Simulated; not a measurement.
# Ti5Se8Ru, a composed functional: a self-consistent calculation at fixed positions

Program: an electronic-structure code (development build), plane waves with its own PAW datasets. The cell is a known structure type with other elements put in, then strained and with its atoms displaced. It was generated, and needn't be a real material.

## Input

Lengths are in Å, energies in eV and positions fractional. Keys for the starting density, mixing and convergence are left out.

```yaml
crystal:
  lattice:
    - [0.095853, 3.548929, -0.070949]
    - [9.357293, -1.523382, -0.1489]
    - [2.400996, 0.234313, -8.698823]
  atoms:
    - { symbol: Ti, position: [0.155914, 0.31467, 0.50522] }
    - { symbol: Ti, position: [0.846627, 0.691414, 0.496769] }
    - { symbol: Ti, position: [0.80772, 0.586182, 0.84734] }
    - { symbol: Ti, position: [0.203747, 0.414528, 0.153384] }
    - { symbol: Se, position: [0.665778, 0.319986, 0.989176] }
    - { symbol: Se, position: [0.360045, 0.680972, 0.99672] }
    - { symbol: Se, position: [0.936952, 0.852327, 0.672119] }
    - { symbol: Se, position: [0.079943, 0.148056, 0.320786] }
    - { symbol: Ti, position: [0.487052, 0.996265, 0.500086] }
    - { symbol: Se, position: [0.257843, 0.518386, 0.661814] }
    - { symbol: Se, position: [0.751199, 0.483446, 0.332033] }
    - { symbol: Se, position: [0.579407, 0.17045, 0.686463] }
    - { symbol: Se, position: [0.402903, 0.830093, 0.316454] }
    - { symbol: Ru, position: [0.00793, 0.005226, 0.00104] }
kpoints:
  mp_grid: { grid: [5, 2, 2], shift: [0.0, 0.5, 0.0] }
magnetization:
  spin_polarized: false
scf:
  occupations: { method: fermi_dirac }
  lower_state_search: "off"
hamiltonian:
  pseudopotentials: { kind: paw }
  xc: { exchange: { b88: 0.71, rpw86: 0.29 }, correlation: lda }
basis:
  ecutwfc: 420
```

## Result

- Free energy: -62824.9849 eV per cell, -4487.4989 eV per atom (its zero depends on the PAW datasets)
- Energy extrapolated to zero smearing: -62824.6752 eV per cell
- Valence electrons: 204
- k-points at the start of the run: 10
- Spin: not polarised

Electrons near each atom are the smooth valence density's integral over a sphere (radii in Å: Ti 1.40, Se 1.40, Ru 1.40). The spheres may overlap, only waves up to 11 Å⁻¹ are summed, and the values aren't ionic charges.

| Atom | Electrons |
|---|---|
| Ti 1 | 11.01 |
| Ti 2 | 11.08 |
| Ti 3 | 11.10 |
| Ti 4 | 11.04 |
| Se 5 | 15.13 |
| Se 6 | 15.18 |
| Se 7 | 15.33 |
| Se 8 | 15.26 |
| Ti 9 | 11.08 |
| Se 10 | 15.31 |
| Se 11 | 15.31 |
| Se 12 | 15.12 |
| Se 13 | 15.16 |
| Ru 14 | 14.52 |

Long-wave Fourier components of the smooth valence density, as its integral over the cell times exp(-iG·r), in electrons:

| h k l | d, Å | Re | Im |
|---|---|---|---|
| 0 1 0 | 9.011 | -11.7 | 0.14 |
| 0 0 1 | 8.645 | -16.5 | 0.87 |
| 0 1 1 | 7.368 | -18.0 | -2.10 |
| 0 1 -1 | 5.507 | -1.97 | -1.03 |
| 0 2 1 | 4.560 | 16.0 | -3.51 |
| 0 2 0 | 4.506 | 4.31 | -0.06 |
| 0 1 2 | 4.416 | -2.43 | 0.41 |
| 0 0 2 | 4.323 | 13.4 | 1.10 |
| 0 2 2 | 3.684 | 3.61 | -0.72 |
| 0 2 -1 | 3.599 | -13.8 | -0.85 |
| 0 1 -2 | 3.527 | 7.97 | 1.92 |
| 1 0 0 | 3.504 | 4.24 | -2.64 |
| 1 -1 0 | 3.450 | 1.47 | -1.99 |
| 1 0 1 | 3.358 | -15.0 | 1.29 |

This state isn't known to be the ground state.
